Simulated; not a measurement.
# BLi2Ir, r2SCAN: a self-consistent calculation at fixed positions

Program: an electronic-structure code (development build), plane waves with its own PAW datasets. The cell is a known structure type with other elements put in, then strained and with its atoms displaced. It was generated, and needn't be a real material.

## Input

Lengths are in Å, energies in eV and positions fractional. Keys for the starting density, mixing and convergence are left out.

```yaml
crystal:
  lattice:
    - [0.110806, 2.871695, 2.767991]
    - [2.853944, 0.04923, 2.829567]
    - [2.781758, 2.861085, 0.121415]
  atoms:
    - { symbol: B, position: [0.965894, 0.002641, 0.988097] }
    - { symbol: Li, position: [0.303186, 0.242191, 0.198235] }
    - { symbol: Li, position: [0.766705, 0.758969, 0.749821] }
    - { symbol: Ir, position: [0.498847, 0.467734, 0.539863] }
kpoints:
  mp_grid: { grid: [6, 6, 6], shift: [0.0, 0.0, 0.5] }
magnetization:
  spin_polarized: false
scf:
  occupations: { method: fermi_dirac }
  lower_state_search: "off"
hamiltonian:
  pseudopotentials: { kind: paw }
  xc: r2scan
basis:
  ecutwfc: 500
```

## Result

- Free energy: -12513.2118 eV per cell, -3128.3029 eV per atom (its zero depends on the PAW datasets)
- Energy extrapolated to zero smearing: -12513.1928 eV per cell
- Valence electrons: 26
- k-points at the start of the run: 108
- Spin: not polarised

Electrons near each atom are the smooth valence density's integral over a sphere (radii in Å: B 1.15, Li 1.40, Ir 1.40). The spheres may overlap, only waves up to 11 Å⁻¹ are summed, and the values aren't ionic charges.

| Atom | Electrons |
|---|---|
| B 1 | 2.31 |
| Li 2 | 4.16 |
| Li 3 | 3.83 |
| Ir 4 | 15.97 |

Long-wave Fourier components of the smooth valence density, as its integral over the cell times exp(-iG·r), in electrons:

| h k l | d, Å | Re | Im |
|---|---|---|---|
| 1 1 1 | 3.319 | -9.93 | 0.92 |
| 0 1 0 | 3.243 | -8.86 | -2.22 |
| 1 0 0 | 3.144 | -9.57 | 0.34 |
| 0 0 1 | 3.127 | -8.05 | 2.84 |
| 1 0 1 | 2.841 | 6.56 | -1.76 |
| 0 1 1 | 2.758 | 6.68 | -0.97 |
| 1 1 0 | 2.733 | 6.33 | 2.94 |
| 1 2 1 | 2.009 | 9.01 | 0.84 |
| 1 1 2 | 1.992 | 8.57 | -1.22 |
| 2 1 1 | 1.990 | 8.82 | -0.84 |
| 1 -1 0 | 1.966 | 8.57 | -1.61 |
| 0 1 -1 | 1.950 | 8.04 | 1.87 |
| 1 0 -1 | 1.880 | 7.68 | 0.32 |
| 2 1 2 | 1.730 | -3.55 | 1.19 |

This state isn't known to be the ground state.
